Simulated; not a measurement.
# SeCs2Cl6, BLYP: a self-consistent calculation at fixed positions

Program: an electronic-structure code (development build), plane waves with its own PAW datasets. The cell matches entry 1010187 of the Crystallography Open Database, at 0.989 times its volume per atom.

## Input

Lengths are in Å, energies in eV and positions fractional. Keys for the starting density, mixing and convergence are left out.

```yaml
crystal:
  lattice:
    - [0.0, 5.111808, 5.111808]
    - [5.111808, 0.0, 5.111808]
    - [5.111808, 5.111808, 0.0]
  atoms:
    - { symbol: Se, position: [0.0, 0.0, 0.0] }
    - { symbol: Cs, position: [0.25, 0.25, 0.25] }
    - { symbol: Cs, position: [0.75, 0.75, 0.75] }
    - { symbol: Cl, position: [0.765, 0.235, 0.235] }
    - { symbol: Cl, position: [0.235, 0.765, 0.235] }
    - { symbol: Cl, position: [0.235, 0.765, 0.765] }
    - { symbol: Cl, position: [0.765, 0.235, 0.765] }
    - { symbol: Cl, position: [0.235, 0.235, 0.765] }
    - { symbol: Cl, position: [0.765, 0.765, 0.235] }
kpoints:
  mp_grid: { grid: [3, 3, 3], shift: [0.0, 0.0, 0.0] }
magnetization:
  spin_polarized: false
scf:
  occupations: { method: fermi_dirac }
  lower_state_search: "off"
hamiltonian:
  pseudopotentials: { kind: paw }
  xc: blyp
basis:
  ecutwfc: 420
```

## Result

- Free energy: -23376.4777 eV per cell, -2597.3864 eV per atom (its zero depends on the PAW datasets)
- Energy extrapolated to zero smearing: -23376.4777 eV per cell
- Valence electrons: 76
- k-points at the start of the run: 4
- Spin: not polarised

Electrons near each atom are the smooth valence density's integral over a sphere (radii in Å: Se 1.40, Cs 1.40, Cl 1.28). The spheres may overlap, only waves up to 11 Å⁻¹ are summed, and the values aren't ionic charges.

| Atom | Electrons |
|---|---|
| Se 1 | 14.85 |
| Cs 2 | 6.70 |
| Cs 3 | 6.70 |
| Cl 4 | 6.20 |
| Cl 5 | 6.20 |
| Cl 6 | 6.20 |
| Cl 7 | 6.20 |
| Cl 8 | 6.20 |
| Cl 9 | 6.20 |

Long-wave Fourier components of the smooth valence density, as its integral over the cell times exp(-iG·r), in electrons:

| h k l | d, Å | Re | Im |
|---|---|---|---|
| 0 0 1 | 5.903 | 17.3 | 0.00 |
| 0 1 0 | 5.903 | 17.3 | 0.00 |
| 1 0 0 | 5.903 | 17.3 | 0.00 |
| 1 1 1 | 5.903 | 17.3 | 0.00 |
| 0 1 1 | 5.112 | 12.9 | 0.00 |
| 1 0 1 | 5.112 | 12.9 | 0.00 |
| 1 1 0 | 5.112 | 12.9 | 0.00 |
| 0 1 -1 | 3.615 | 11.4 | 0.00 |
| 1 0 -1 | 3.615 | 11.4 | 0.00 |
| 1 1 2 | 3.615 | 11.4 | 0.00 |
| 1 -1 0 | 3.615 | 11.4 | 0.00 |
| 1 2 1 | 3.615 | 11.4 | 0.00 |
| 2 1 1 | 3.615 | 11.4 | 0.00 |
| 0 1 2 | 3.083 | 10.1 | 0.00 |

This state isn't known to be the ground state.
